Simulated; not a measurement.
# B2Au, r2SCAN: a self-consistent calculation at fixed positions

Program: an electronic-structure code (development build), plane waves with its own PAW datasets. The cell is a known structure type with other elements put in, then strained and with its atoms displaced. It was generated, and needn't be a real material.

## Input

Lengths are in Å, energies in eV and positions fractional. Keys for the starting density, mixing and convergence are left out.

```yaml
crystal:
  lattice:
    - [2.973382, -0.016747, -0.01731]
    - [-1.501194, 2.611999, 0.005297]
    - [-0.018695, -0.004188, 3.257182]
  atoms:
    - { symbol: B, position: [0.330664, 0.649078, 0.508552] }
    - { symbol: B, position: [0.645647, 0.318451, 0.483613] }
    - { symbol: Au, position: [0.004544, 0.972969, 0.008948] }
kpoints:
  mp_grid: { grid: [7, 7, 6], shift: [0.0, 0.0, 0.0] }
magnetization:
  spin_polarized: false
scf:
  occupations: { method: fermi_dirac, width: 0.0207 }
  lower_state_search: "off"
hamiltonian:
  pseudopotentials: { kind: paw }
  xc: r2scan
basis:
  ecutwfc: 500
```

## Result

- Free energy: -13472.6583 eV per cell, -4490.8861 eV per atom (its zero depends on the PAW datasets)
- Energy extrapolated to zero smearing: -13472.6575 eV per cell
- Valence electrons: 25
- k-points at the start of the run: 148
- Spin: not polarised

Electrons near each atom are the smooth valence density's integral over a sphere (radii in Å: B 1.15, Au 1.40). The spheres may overlap, only waves up to 11 Å⁻¹ are summed, and the values aren't ionic charges.

| Atom | Electrons |
|---|---|
| B 1 | 3.59 |
| B 2 | 3.60 |
| Au 3 | 18.42 |

Long-wave Fourier components of the smooth valence density, as its integral over the cell times exp(-iG·r), in electrons:

| h k l | d, Å | Re | Im |
|---|---|---|---|
| 0 0 1 | 3.257 | 9.20 | -0.78 |
| 0 1 0 | 2.603 | 8.91 | 1.61 |
| 1 -1 0 | 2.594 | 9.00 | -1.99 |
| 1 0 0 | 2.570 | 8.85 | -0.38 |
| 1 -1 -1 | 2.038 | 7.84 | -1.08 |
| 0 1 -1 | 2.036 | 7.83 | 1.71 |
| 0 1 1 | 2.031 | 7.79 | 0.90 |
| 1 0 -1 | 2.029 | 7.87 | 0.22 |
| 1 -1 1 | 2.021 | 7.42 | -1.84 |
| 1 0 1 | 2.006 | 7.82 | -0.55 |
| 0 0 2 | 1.629 | 5.24 | -0.50 |
| 1 -2 0 | 1.506 | 3.47 | -1.36 |
| 1 1 0 | 1.492 | 3.64 | 0.52 |
| 2 -1 0 | 1.486 | 3.49 | -0.83 |

This state isn't known to be the ground state.
